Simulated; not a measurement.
# NCd, a composed functional: a self-consistent calculation at fixed positions

Program: an electronic-structure code (development build), plane waves with its own PAW datasets. The cell is a known structure type with other elements put in, then strained and with its atoms displaced. It was generated, and needn't be a real material.

## Input

Lengths are in Å, energies in eV and positions fractional. Keys for the starting density, mixing and convergence are left out.

```yaml
crystal:
  lattice:
    - [3.188206, 0.036839, 0.008213]
    - [0.036839, 3.155615, -0.106204]
    - [0.008213, -0.106204, 3.367151]
  atoms:
    - { symbol: "N", position: [0.471302, 0.52619, 0.465764] }
    - { symbol: Cd, position: [0.980205, 0.042178, 0.974074] }
kpoints:
  mp_grid: { grid: [4, 4, 4], shift: [0, 0, 0] }
magnetization:
  spin_polarized: false
scf:
  occupations: { method: fermi_dirac, width: 0.1247 }
hamiltonian:
  pseudopotentials: { kind: paw }
  xc: { preset: r2scan0, exx: 0.169 }
basis:
  ecutwfc: 500
```

## Result

The hybrid ran on the mesh above. Its free energy and density were then corrected to a 6×6×5 mesh, by adding the change that an r2SCAN run showed between the two meshes.

- Free energy: -8648.8176 eV per cell, -4324.4088 eV per atom (its zero depends on the PAW datasets)
- Valence electrons: 25
- k-points at the start of the run: 36
- Spin: not polarised

Electrons near each atom are the smooth valence density's integral over a sphere (radii in Å: N 1.02, Cd 1.40). The spheres may overlap, only waves up to 11 Å⁻¹ are summed, and the values aren't ionic charges.

| Atom | Electrons |
|---|---|
| N 1 | 4.33 |
| Cd 2 | 18.42 |

Long-wave Fourier components of the smooth valence density, as its integral over the cell times exp(-iG·r), in electrons:

| h k l | d, Å | Re | Im |
|---|---|---|---|
| 0 0 1 | 3.362 | 10.6 | 1.55 |
| 1 0 0 | 3.188 | 10.3 | 1.09 |
| 0 1 0 | 3.150 | 9.90 | -3.05 |
| 0 1 -1 | 2.377 | 12.5 | -5.59 |
| 1 0 1 | 2.320 | 12.7 | 4.03 |
| 1 0 -1 | 2.306 | 13.3 | -0.50 |
| 1 1 0 | 2.267 | 13.0 | -1.47 |
| 0 1 1 | 2.227 | 12.7 | -0.96 |
| 1 -1 0 | 2.215 | 11.9 | 4.75 |
| 1 1 -1 | 1.918 | 6.77 | -2.31 |
| 1 -1 1 | 1.893 | 6.01 | 3.69 |
| 1 1 1 | 1.844 | 6.88 | -0.17 |
| 1 -1 -1 | 1.808 | 6.49 | 1.64 |
| 0 0 2 | 1.681 | 7.96 | 2.82 |

This state isn't known to be the ground state.
